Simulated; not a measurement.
# Tb4In6, PBE: a self-consistent calculation at fixed positions

Program: an electronic-structure code (development build), plane waves with its own PAW datasets. The cell is a known structure type with other elements put in, then strained and with its atoms displaced. It was generated, and needn't be a real material.

## Input

Lengths are in Å, energies in eV and positions fractional. Keys for the starting density, mixing and convergence are left out.

```yaml
crystal:
  lattice:
    - [7.759859, 0.230171, -0.101062]
    - [0.230171, 7.601187, -0.135716]
    - [-0.057941, -0.077808, 4.197896]
  atoms:
    - { symbol: Tb, position: [0.176787, 0.682053, 0.506334] }
    - { symbol: Tb, position: [0.323706, 0.182711, 0.512591] }
    - { symbol: Tb, position: [0.824813, 0.320569, 0.488565] }
    - { symbol: Tb, position: [0.67817, 0.824872, 0.510554] }
    - { symbol: In, position: [0.992384, 0.996165, 0.989783] }
    - { symbol: In, position: [0.49376, 0.493297, 0.988902] }
    - { symbol: In, position: [0.376861, 0.879917, 0.006902] }
    - { symbol: In, position: [0.130887, 0.379262, 0.015658] }
    - { symbol: In, position: [0.624103, 0.122129, 0.999593] }
    - { symbol: In, position: [0.876109, 0.624564, 0.998098] }
kpoints:
  mp_grid: { grid: [3, 3, 4], shift: [0.0, 0.0, 0.0] }
magnetization:
  spin_polarized: false
scf:
  occupations: { method: fermi_dirac }
  lower_state_search: "off"
hamiltonian:
  pseudopotentials: { kind: paw }
  xc: pbe
basis:
  ecutwfc: 420
```

## Result

- Free energy: -73344.9941 eV per cell, -7334.4994 eV per atom (its zero depends on the PAW datasets)
- Energy extrapolated to zero smearing: -73343.3104 eV per cell
- Valence electrons: 154
- k-points at the start of the run: 19
- Spin: not polarised

Electrons near each atom are the smooth valence density's integral over a sphere (radii in Å: Tb 1.40, In 1.40). The spheres may overlap, only waves up to 11 Å⁻¹ are summed, and the values aren't ionic charges.

| Atom | Electrons |
|---|---|
| Tb 1 | 16.90 |
| Tb 2 | 16.94 |
| Tb 3 | 16.89 |
| Tb 4 | 16.93 |
| In 5 | 11.47 |
| In 6 | 11.48 |
| In 7 | 11.72 |
| In 8 | 11.76 |
| In 9 | 11.75 |
| In 10 | 11.75 |

Long-wave Fourier components of the smooth valence density, as its integral over the cell times exp(-iG·r), in electrons:

| h k l | d, Å | Re | Im |
|---|---|---|---|
| 1 0 0 | 7.747 | -0.16 | -0.20 |
| 0 1 0 | 7.587 | 0.52 | -0.35 |
| 1 1 0 | 5.589 | -13.0 | 3.11 |
| 1 -1 0 | 5.267 | -12.1 | 0.40 |
| 0 0 1 | 4.195 | 0.16 | 1.70 |
| 2 0 0 | 3.874 | -15.1 | 1.98 |
| 0 2 0 | 3.794 | -15.0 | 2.28 |
| 1 0 -1 | 3.728 | -1.00 | 1.27 |
| 0 1 -1 | 3.727 | 1.47 | -1.20 |
| 1 0 1 | 3.651 | -0.03 | -1.49 |
| 0 1 1 | 3.618 | -1.68 | 1.35 |
| 2 1 0 | 3.536 | 13.8 | -0.09 |
| 1 2 0 | 3.490 | -11.8 | 0.13 |
| 1 1 -1 | 3.428 | 10.7 | 1.52 |

This state isn't known to be the ground state.
